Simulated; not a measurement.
# Sr2H2Br2, PBE: a self-consistent calculation at fixed positions

Program: an electronic-structure code (development build), plane waves with its own PAW datasets. The cell is strained, with displaced atoms. It was generated, and needn't be a real material.

## Input

Lengths are in Å, energies in eV and positions fractional. Keys for the starting density, mixing and convergence are left out.

```yaml
crystal:
  lattice:
    - [4.105207, -0.002217, -0.089689]
    - [-0.002217, 4.230814, -0.005645]
    - [-0.153698, -0.009674, 7.384027]
  atoms:
    - { symbol: Sr, position: [0.002193, 0.525105, 0.16139] }
    - { symbol: Sr, position: [0.489291, 0.012946, 0.827363] }
    - { symbol: H, position: [0.954191, 0.994676, 0.990312] }
    - { symbol: H, position: [0.502568, 0.458321, 0.00206] }
    - { symbol: Br, position: [0.005338, 0.497069, 0.68757] }
    - { symbol: Br, position: [0.542423, 0.032309, 0.298215] }
kpoints:
  mp_grid: { grid: [5, 4, 3], shift: [0.5, 0.5, 0.5] }
magnetization:
  spin_polarized: false
scf:
  occupations: { method: fermi_dirac }
  lower_state_search: "off"
hamiltonian:
  pseudopotentials: { kind: paw }
  xc: pbe
basis:
  ecutwfc: 420
```

## Result

- Free energy: -12694.3975 eV per cell, -2115.7329 eV per atom (its zero depends on the PAW datasets)
- Energy extrapolated to zero smearing: -12694.3975 eV per cell
- Valence electrons: 36
- k-points at the start of the run: 30
- Spin: not polarised

Electrons near each atom are the smooth valence density's integral over a sphere (radii in Å: Sr 1.40, H 0.66, Br 1.40). The spheres may overlap, only waves up to 11 Å⁻¹ are summed, and the values aren't ionic charges.

| Atom | Electrons |
|---|---|
| Sr 1 | 8.06 |
| Sr 2 | 8.08 |
| H 3 | 0.68 |
| H 4 | 0.68 |
| Br 5 | 6.15 |
| Br 6 | 6.15 |

Long-wave Fourier components of the smooth valence density, as the integral over the cell of the density times exp(-iG·r), in electrons:

| h k l | d, Å | Re | Im |
|---|---|---|---|
| 0 0 1 | 7.379 | 6.34 | 0.17 |
| 0 1 0 | 4.231 | 0.00 | -0.75 |
| 1 0 0 | 4.102 | 0.13 | 0.81 |
| 0 0 2 | 3.689 | -9.90 | -0.85 |
| 0 1 -1 | 3.675 | -0.41 | -2.20 |
| 0 1 1 | 3.666 | 0.53 | 2.84 |
| 1 0 -1 | 3.652 | -1.44 | 2.31 |
| 1 0 1 | 3.522 | 1.29 | -2.71 |
| 1 -1 0 | 2.947 | -12.9 | -1.01 |
| 1 1 0 | 2.943 | -12.7 | 2.57 |
| 1 0 -2 | 2.803 | 0.98 | 10.4 |
| 0 1 -2 | 2.784 | -1.89 | -10.4 |
| 0 1 2 | 2.777 | 0.37 | 10.7 |
| 1 1 -1 | 2.765 | -2.64 | 0.84 |

This state isn't known to be the ground state.
